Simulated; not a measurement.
# Cs2I2Ag2Ga2, RPBE: a self-consistent calculation at fixed positions

Program: an electronic-structure code (development build), plane waves with its own PAW datasets. The cell is a known structure type with other elements put in, then strained and with its atoms displaced. It was generated, and needn't be a real material.

## Input

Lengths are in Å, energies in eV and positions fractional. Keys for the starting density, mixing and convergence are left out.

```yaml
crystal:
  lattice:
    - [4.773315, -0.009286, 0.026763]
    - [2.401708, -7.800553, 0.069483]
    - [-0.042314, 0.054724, -7.544398]
  atoms:
    - { symbol: Cs, position: [0.39239, 0.209003, 0.2475] }
    - { symbol: Cs, position: [0.586594, 0.804558, 0.732362] }
    - { symbol: I, position: [0.319164, 0.396986, 0.754481] }
    - { symbol: I, position: [0.695965, 0.592253, 0.248324] }
    - { symbol: Ag, position: [0.888504, 0.235542, 0.752383] }
    - { symbol: Ag, position: [0.114554, 0.76821, 0.245449] }
    - { symbol: Ga, position: [0.013972, 0.003946, 0.508406] }
    - { symbol: Ga, position: [0.992206, 0.999146, 0.996293] }
kpoints:
  mp_grid: { grid: [4, 3, 3], shift: [0.0, 0.5, 0.0] }
magnetization:
  spin_polarized: false
scf:
  occupations: { method: fermi_dirac }
  lower_state_search: "off"
hamiltonian:
  pseudopotentials: { kind: paw }
  xc: rpbe
basis:
  ecutwfc: 420
```

## Result

- Free energy: -49179.8065 eV per cell, -6147.4758 eV per atom (its zero depends on the PAW datasets)
- Energy extrapolated to zero smearing: -49179.7006 eV per cell
- Valence electrons: 116
- k-points at the start of the run: 19
- Spin: not polarised

Electrons near each atom are the smooth valence density's integral over a sphere (radii in Å: Cs 1.40, I 1.40, Ag 1.40, Ga 1.40). The spheres may overlap, only waves up to 11 Å⁻¹ are summed, and the values aren't ionic charges.

| Atom | Electrons |
|---|---|
| Cs 1 | 6.69 |
| Cs 2 | 6.70 |
| I 3 | 15.16 |
| I 4 | 15.14 |
| Ag 5 | 18.16 |
| Ag 6 | 18.09 |
| Ga 7 | 11.83 |
| Ga 8 | 11.82 |

Long-wave Fourier components of the smooth valence density, as its integral over the cell times exp(-iG·r), in electrons:

| h k l | d, Å | Re | Im |
|---|---|---|---|
| 0 1 0 | 7.795 | 6.82 | -1.31 |
| 0 0 1 | 7.543 | 0.69 | 0.86 |
| 0 1 -1 | 5.460 | -38.4 | -1.86 |
| 0 1 1 | 5.382 | 37.2 | 1.20 |
| 1 1 0 | 4.569 | 30.2 | -1.24 |
| 1 0 0 | 4.559 | 26.9 | -0.76 |
| 1 1 -1 | 3.934 | -1.12 | 1.59 |
| 1 0 -1 | 3.913 | 2.27 | 1.20 |
| 0 2 0 | 3.898 | -7.57 | 1.49 |
| 1 0 1 | 3.891 | -0.85 | 0.36 |
| 1 1 1 | 3.882 | 2.60 | 3.25 |
| 0 0 2 | 3.772 | -41.4 | -1.66 |
| 1 2 0 | 3.522 | 22.4 | 0.10 |
| 1 -1 0 | 3.509 | 25.4 | -1.56 |

This state isn't known to be the ground state.
